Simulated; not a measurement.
# Pd8, r2SCAN: a self-consistent calculation at fixed positions

Program: an electronic-structure code (development build), plane waves with its own PAW datasets. The cell is strained, with displaced atoms. It was generated, and needn't be a real material.

## Input

Lengths are in Å, energies in eV and positions fractional. Keys for the starting density, mixing and convergence are left out.

```yaml
crystal:
  lattice:
    - [-0.015214, 3.932176, 3.904989]
    - [1.98975, -2.01075, 3.942044]
    - [3.91947, 3.931797, -0.014836]
  atoms:
    - { symbol: Pd, position: [0.987474, 0.994608, 0.992228] }
    - { symbol: Pd, position: [0.005745, 0.99714, 0.495457] }
    - { symbol: Pd, position: [0.987489, 0.499049, 0.759103] }
    - { symbol: Pd, position: [0.999777, 0.501223, 0.255625] }
    - { symbol: Pd, position: [0.499283, 0.998867, 0.002751] }
    - { symbol: Pd, position: [0.497397, 0.001254, 0.499875] }
    - { symbol: Pd, position: [0.493367, 0.511864, 0.756475] }
    - { symbol: Pd, position: [0.492537, 0.509818, 0.257798] }
kpoints:
  mp_grid: { grid: [4, 4, 4], shift: [0.0, 0.5, 0.0] }
magnetization:
  spin_polarized: false
scf:
  occupations: { method: fermi_dirac }
  lower_state_search: "off"
hamiltonian:
  pseudopotentials: { kind: paw }
  xc: r2scan
basis:
  ecutwfc: 500
```

## Result

- Free energy: -55885.9503 eV per cell, -6985.7438 eV per atom (its zero depends on the PAW datasets)
- Energy extrapolated to zero smearing: -55885.7165 eV per cell
- Valence electrons: 144
- k-points at the start of the run: 32
- Spin: not polarised

Electrons near each atom are the smooth valence density's integral over a sphere (radii in Å: Pd 1.40). The spheres may overlap, only waves up to 11 Å⁻¹ are summed, and the values aren't ionic charges.

| Atom | Electrons |
|---|---|
| Pd 1 | 17.32 |
| Pd 2 | 17.32 |
| Pd 3 | 17.33 |
| Pd 4 | 17.31 |
| Pd 5 | 17.33 |
| Pd 6 | 17.32 |
| Pd 7 | 17.31 |
| Pd 8 | 17.33 |

Long-wave Fourier components of the smooth valence density, as its integral over the cell times exp(-iG·r), in electrons:

| h k l | d, Å | Re | Im |
|---|---|---|---|
| 0 0 1 | 4.739 | 0.19 | 0.02 |
| 1 0 1 | 4.737 | -0.90 | 2.47 |
| 0 1 0 | 4.591 | 0.06 | 2.80 |
| 1 0 0 | 4.545 | -0.07 | 0.19 |
| 1 1 0 | 3.927 | -0.05 | -0.72 |
| 0 1 -1 | 3.627 | -0.20 | 0.35 |
| 1 1 1 | 3.605 | 0.87 | 2.17 |
| 1 -1 1 | 3.056 | 0.26 | 1.94 |
| 0 1 1 | 3.044 | -0.18 | 0.40 |
| 1 -1 0 | 2.808 | -0.13 | 1.24 |
| 1 0 2 | 2.776 | -0.15 | 2.44 |
| 1 0 -1 | 2.660 | 1.20 | 1.03 |
| 2 0 1 | 2.659 | -1.57 | 2.12 |
| 1 1 -1 | 2.656 | -1.46 | 0.83 |

This state isn't known to be the ground state.
